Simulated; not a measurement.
# Eu2Au2In4, r2SCAN: a self-consistent calculation at fixed positions

Program: an electronic-structure code (development build), plane waves with its own PAW datasets. The cell is a known structure type with other elements put in, then strained and with its atoms displaced. It was generated, and needn't be a real material.

## Input

Lengths are in Å, energies in eV and positions fractional. Keys for the starting density, mixing and convergence are left out.

```yaml
crystal:
  lattice:
    - [4.426262, -0.057735, 0.016008]
    - [2.283124, -5.810145, -0.032053]
    - [-0.027979, -0.057753, -7.913214]
  atoms:
    - { symbol: Eu, position: [0.052386, 0.873193, 0.756368] }
    - { symbol: Eu, position: [0.950155, 0.123473, 0.257793] }
    - { symbol: Au, position: [0.788128, 0.443277, 0.748367] }
    - { symbol: Au, position: [0.21539, 0.561122, 0.242035] }
    - { symbol: In, position: [0.338139, 0.323458, 0.947411] }
    - { symbol: In, position: [0.632141, 0.685822, 0.452255] }
    - { symbol: In, position: [0.653548, 0.675395, 0.051394] }
    - { symbol: In, position: [0.340584, 0.303386, 0.553062] }
kpoints:
  mp_grid: { grid: [5, 3, 3], shift: [0.5, 0.5, 0.0] }
magnetization:
  spin_polarized: false
scf:
  occupations: { method: fermi_dirac, width: 0.0386 }
  lower_state_search: standard
hamiltonian:
  pseudopotentials: { kind: paw }
  xc: r2scan
basis:
  ecutwfc: 500
```

## Result

- Free energy: -66324.2264 eV per cell, -8290.5283 eV per atom (its zero depends on the PAW datasets)
- Energy extrapolated to zero smearing: -66324.1862 eV per cell
- Valence electrons: 124
- k-points at the start of the run: 23
- Spin: not polarised

Electrons near each atom are the smooth valence density's integral over a sphere (radii in Å: Eu 1.40, Au 1.40, In 1.40). The spheres may overlap, only waves up to 11 Å⁻¹ are summed, and the values aren't ionic charges.

| Atom | Electrons |
|---|---|
| Eu 1 | 14.65 |
| Eu 2 | 14.65 |
| Au 3 | 18.02 |
| Au 4 | 18.00 |
| In 5 | 11.54 |
| In 6 | 11.51 |
| In 7 | 11.55 |
| In 8 | 11.51 |

Long-wave Fourier components of the smooth valence density, as its integral over the cell times exp(-iG·r), in electrons:

| h k l | d, Å | Re | Im |
|---|---|---|---|
| 0 0 1 | 7.912 | 0.49 | 0.49 |
| 0 1 0 | 5.779 | -28.8 | 0.34 |
| 0 1 1 | 4.699 | 2.31 | 1.01 |
| 0 1 -1 | 4.635 | -6.91 | 1.58 |
| 1 1 0 | 4.168 | 6.29 | -1.53 |
| 1 0 0 | 4.098 | 7.44 | -1.53 |
| 0 0 2 | 3.956 | -22.3 | 0.00 |
| 1 1 -1 | 3.690 | -7.26 | 3.71 |
| 1 1 1 | 3.685 | 7.77 | 0.55 |
| 1 0 -1 | 3.657 | 11.5 | -1.07 |
| 1 0 1 | 3.622 | -9.38 | 0.00 |
| 0 1 2 | 3.287 | -1.11 | 2.27 |
| 0 1 -2 | 3.243 | -1.82 | -2.82 |
| 1 2 0 | 2.943 | 23.9 | 3.24 |

This state isn't known to be the ground state.
